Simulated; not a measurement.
# EuRu2Si2, PBE: a self-consistent calculation at fixed positions

Program: an electronic-structure code (development build), plane waves with its own PAW datasets. The cell is a known structure type with other elements put in, then strained and with its atoms displaced. It was generated, and needn't be a real material.

## Input

Lengths are in Å, energies in eV and positions fractional. Keys for the starting density, mixing and convergence are left out.

```yaml
crystal:
  lattice:
    - [0.045465, 4.153489, 0.117808]
    - [4.381989, 0.045465, 0.210062]
    - [1.972686, 1.964295, -4.901214]
  atoms:
    - { symbol: Eu, position: [0.988825, 0.998737, 0.998178] }
    - { symbol: Ru, position: [0.744517, 0.246777, 0.510195] }
    - { symbol: Ru, position: [0.260294, 0.742496, 0.491955] }
    - { symbol: Si, position: [0.387276, 0.381737, 0.241231] }
    - { symbol: Si, position: [0.625389, 0.642594, 0.756833] }
kpoints:
  mp_grid: { grid: [5, 4, 4], shift: [0.0, 0.0, 0.0] }
magnetization:
  spin_polarized: false
scf:
  occupations: { method: fermi_dirac }
  lower_state_search: "off"
hamiltonian:
  pseudopotentials: { kind: paw }
  xc: pbe
basis:
  ecutwfc: 420
```

## Result

- Free energy: -21792.2540 eV per cell, -4358.4508 eV per atom (its zero depends on the PAW datasets)
- Energy extrapolated to zero smearing: -21791.8135 eV per cell
- Valence electrons: 57
- k-points at the start of the run: 42
- Spin: not polarised

Electrons near each atom are the smooth valence density's integral over a sphere (radii in Å: Eu 1.40, Ru 1.40, Si 1.40). The spheres may overlap, only waves up to 11 Å⁻¹ are summed, and the values aren't ionic charges.

| Atom | Electrons |
|---|---|
| Eu 1 | 14.71 |
| Ru 2 | 15.17 |
| Ru 3 | 15.19 |
| Si 4 | 3.66 |
| Si 5 | 3.66 |

Long-wave Fourier components of the smooth valence density, as the integral over the cell of the density times exp(-iG·r), in electrons:

| h k l | d, Å | Re | Im |
|---|---|---|---|
| 0 0 1 | 5.042 | -12.9 | 0.34 |
| 0 1 0 | 4.153 | 9.02 | 0.31 |
| 1 0 0 | 3.911 | 7.75 | 0.96 |
| 0 1 1 | 3.876 | 10.5 | 0.48 |
| 1 0 1 | 3.766 | 8.71 | 1.04 |
| 1 1 1 | 3.034 | -7.68 | 0.37 |
| 1 -1 0 | 2.982 | -7.55 | 1.63 |
| 0 1 -1 | 2.794 | 9.43 | -0.16 |
| 1 1 0 | 2.729 | 26.3 | 1.03 |
| 1 0 -1 | 2.683 | 11.4 | 0.45 |
| 1 -1 1 | 2.596 | 24.8 | -0.32 |
| 0 1 2 | 2.550 | 6.77 | 0.15 |
| 1 0 2 | 2.546 | 9.88 | 0.70 |
| 1 -1 -1 | 2.538 | 24.2 | -0.28 |

This state isn't known to be the ground state. Spin polarisation was switched off, and a magnetic state may lie much lower.
